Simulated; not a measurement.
# Au2S2Se, HSE06: a self-consistent calculation at fixed positions

Program: an electronic-structure code (development build), plane waves with its own PAW datasets. The cell is a known structure type with other elements put in, at an estimated volume. It was generated, and needn't be a real material.

## Input

Lengths are in Å, energies in eV and positions fractional. Keys for the starting density, mixing and convergence are left out.

```yaml
crystal:
  lattice:
    - [2.05803, 3.56461, 0.0]
    - [-2.05803, 3.56461, 0.0]
    - [0.0, 0.0, 7.204623]
  atoms:
    - { symbol: Au, position: [0.3333, 0.3334, 0.29] }
    - { symbol: Au, position: [0.6667, 0.6666, 0.71] }
    - { symbol: S, position: [0.3333, 0.3334, 0.62] }
    - { symbol: S, position: [0.6667, 0.6666, 0.38] }
    - { symbol: Se, position: [0.0, 0.0, 0.0] }
kpoints:
  mp_grid: { grid: [3, 3, 2], shift: [0, 0, 0] }
magnetization:
  spin_polarized: false
scf:
  occupations: { method: fermi_dirac, width: 0.0206 }
hamiltonian:
  pseudopotentials: { kind: paw }
  xc: hse06
basis:
  ecutwfc: 420
```

## Result

The hybrid ran on the mesh above. Its free energy and density were then corrected to a 5×5×3 mesh, by adding the change that a PBE run showed between the two meshes.

- Free energy: -33576.1790 eV per cell, -6715.2358 eV per atom (its zero depends on the PAW datasets)
- Valence electrons: 66
- k-points at the start of the run: 8
- Spin: not polarised

Electrons near each atom are the smooth valence density's integral over a sphere (radii in Å: Au 1.40, S 1.32, Se 1.40). The spheres may overlap, only waves up to 11 Å⁻¹ are summed, and the values aren't ionic charges.

| Atom | Electrons |
|---|---|
| Au 1 | 17.92 |
| Au 2 | 17.92 |
| S 3 | 5.40 |
| S 4 | 5.40 |
| Se 5 | 14.57 |

Long-wave Fourier components of the smooth valence density, as its integral over the cell times exp(-iG·r), in electrons:

| h k l | d, Å | Re | Im |
|---|---|---|---|
| 0 0 1 | 7.205 | -1.29 | 0.00 |
| 0 0 2 | 3.602 | -11.1 | 0.00 |
| 0 1 0 | 3.565 | -4.65 | 0.00 |
| 1 0 0 | 3.565 | -4.62 | 0.00 |
| 1 1 0 | 3.565 | -4.62 | 0.00 |
| 0 1 1 | 3.195 | -0.95 | 0.00 |
| 0 1 -1 | 3.195 | 33.6 | 0.00 |
| 1 0 1 | 3.195 | -0.95 | 0.00 |
| 1 0 -1 | 3.195 | 33.6 | 0.00 |
| 1 1 1 | 3.195 | 33.6 | 0.00 |
| 1 1 -1 | 3.195 | -0.95 | 0.00 |
| 0 1 2 | 2.534 | 23.2 | 0.00 |
| 0 1 -2 | 2.534 | 12.8 | 0.00 |
| 1 0 2 | 2.534 | 23.2 | 0.00 |

This state isn't known to be the ground state.
